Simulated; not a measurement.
# LuB2, r2SCAN: a self-consistent calculation at fixed positions

Program: an electronic-structure code (development build), plane waves with its own PAW datasets. The cell is a known structure type with other elements put in, then strained and with its atoms displaced. It was generated, and needn't be a real material.

## Input

Lengths are in Å, energies in eV and positions fractional. Keys for the starting density, mixing and convergence are left out.

```yaml
crystal:
  lattice:
    - [3.311039, 0.017753, -0.021332]
    - [-1.640145, 2.915106, 0.028663]
    - [-0.023642, 0.023032, 3.628107]
  atoms:
    - { symbol: Lu, position: [0.004661, 0.993312, 0.026697] }
    - { symbol: B, position: [0.394986, 0.725653, 0.522768] }
    - { symbol: B, position: [0.630471, 0.316681, 0.488964] }
kpoints:
  mp_grid: { grid: [6, 6, 5], shift: [0.5, 0.5, 0.5] }
magnetization:
  spin_polarized: false
scf:
  occupations: { method: cold, width: 0.2414 }
  lower_state_search: "off"
hamiltonian:
  pseudopotentials: { kind: paw }
  xc: r2scan
basis:
  ecutwfc: 500
```

## Result

- Free energy: -15058.6011 eV per cell, -5019.5337 eV per atom (its zero depends on the PAW datasets)
- Energy extrapolated to zero smearing: -15058.6002 eV per cell
- Valence electrons: 31
- k-points at the start of the run: 90
- Spin: not polarised

Electrons near each atom are the smooth valence density's integral over a sphere (radii in Å: Lu 1.40, B 1.15). The spheres may overlap, only waves up to 11 Å⁻¹ are summed, and the values aren't ionic charges.

| Atom | Electrons |
|---|---|
| Lu 1 | 23.16 |
| B 2 | 3.00 |
| B 3 | 2.99 |

Long-wave Fourier components of the smooth valence density, as the integral over the cell of the density times exp(-iG·r), in electrons:

| h k l | d, Å | Re | Im |
|---|---|---|---|
| 0 0 1 | 3.628 | 15.2 | -3.07 |
| 0 1 0 | 2.924 | 16.2 | 0.82 |
| 1 0 0 | 2.894 | 14.8 | -0.33 |
| 1 -1 0 | 2.868 | 15.5 | -1.26 |
| 0 1 1 | 2.291 | 14.3 | -1.82 |
| 1 -1 -1 | 2.269 | 14.9 | 1.43 |
| 1 0 -1 | 2.268 | 15.0 | 1.89 |
| 0 1 -1 | 2.263 | 14.3 | 2.86 |
| 1 0 1 | 2.257 | 15.0 | -2.89 |
| 1 -1 1 | 2.231 | 14.0 | -3.27 |
| 0 0 2 | 1.814 | 11.1 | -3.71 |
| 1 1 0 | 1.688 | 10.5 | 0.07 |
| 1 -2 0 | 1.672 | 10.2 | -1.11 |
| 2 -1 0 | 1.655 | 10.2 | -1.00 |

This state isn't known to be the ground state.
